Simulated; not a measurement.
# Rb4Ga2As4, r2SCANh: a self-consistent calculation at fixed positions

Program: an electronic-structure code (development build), plane waves with its own PAW datasets. The cell is a known structure type with other elements put in, at an estimated volume. It was generated, and needn't be a real material.

## Input

Lengths are in Å, energies in eV and positions fractional. Keys for the starting density, mixing and convergence are left out.

```yaml
crystal:
  lattice:
    - [0.0, 0.0, 6.818132]
    - [6.862329, -3.660498, 3.409066]
    - [6.862329, 3.660498, -3.409066]
  atoms:
    - { symbol: Rb, position: [0.3417, 0.0125, 0.6959] }
    - { symbol: Rb, position: [0.6583, 0.9875, 0.3041] }
    - { symbol: Rb, position: [0.1583, 0.6959, 0.0125] }
    - { symbol: Rb, position: [0.8417, 0.3041, 0.9875] }
    - { symbol: Ga, position: [0.25, 0.5, 0.5] }
    - { symbol: Ga, position: [0.75, 0.5, 0.5] }
    - { symbol: As, position: [0.3189, 0.7838, 0.4216] }
    - { symbol: As, position: [0.6811, 0.2162, 0.5784] }
    - { symbol: As, position: [0.1811, 0.4216, 0.7838] }
    - { symbol: As, position: [0.8189, 0.5784, 0.2162] }
kpoints:
  mp_grid: { grid: [2, 2, 2], shift: [0, 0, 0] }
magnetization:
  spin_polarized: false
scf:
  occupations: { method: gaussian, width: 0.1643 }
hamiltonian:
  pseudopotentials: { kind: paw }
  xc: r2scanh
basis:
  ecutwfc: 500
```

## Result

The hybrid ran on the mesh above. Its free energy and density were then corrected to a 4×3×3 mesh, by adding the change that an r2SCAN run showed between the two meshes.

- Free energy: -40152.5367 eV per cell, -4015.2537 eV per atom (its zero depends on the PAW datasets)
- Valence electrons: 122
- k-points at the start of the run: 5
- Spin: not polarised

Electrons near each atom are the smooth valence density's integral over a sphere (radii in Å: Rb 1.40, Ga 1.40, As 1.40). The spheres may overlap, only waves up to 11 Å⁻¹ are summed, and the values aren't ionic charges.

| Atom | Electrons |
|---|---|
| Rb 1 | 7.47 |
| Rb 2 | 7.47 |
| Rb 3 | 7.47 |
| Rb 4 | 7.47 |
| Ga 5 | 11.96 |
| Ga 6 | 11.96 |
| As 7 | 13.99 |
| As 8 | 13.99 |
| As 9 | 13.99 |
| As 10 | 13.99 |

Long-wave Fourier components of the smooth valence density, as its integral over the cell times exp(-iG·r), in electrons:

| h k l | d, Å | Re | Im |
|---|---|---|---|
| 0 1 1 | 6.862 | 31.5 | 0.00 |
| 0 1 0 | 6.460 | -32.3 | 0.00 |
| 0 0 1 | 6.460 | -32.3 | 0.00 |
| 1 2 0 | 4.035 | 23.4 | 0.00 |
| 1 0 -2 | 4.035 | -23.4 | 0.00 |
| 1 -1 -1 | 4.035 | 23.4 | 0.00 |
| 1 1 1 | 4.035 | -23.4 | 0.00 |
| 0 2 1 | 3.880 | -24.1 | 0.00 |
| 0 1 2 | 3.880 | -24.1 | 0.00 |
| 0 1 -1 | 3.660 | -18.0 | 0.00 |
| 0 2 2 | 3.431 | -34.5 | 0.00 |
| 2 1 -1 | 3.409 | 43.9 | 0.00 |
| 0 2 0 | 3.230 | 13.0 | 0.00 |
| 0 0 2 | 3.230 | 13.0 | 0.00 |

This state isn't known to be the ground state.
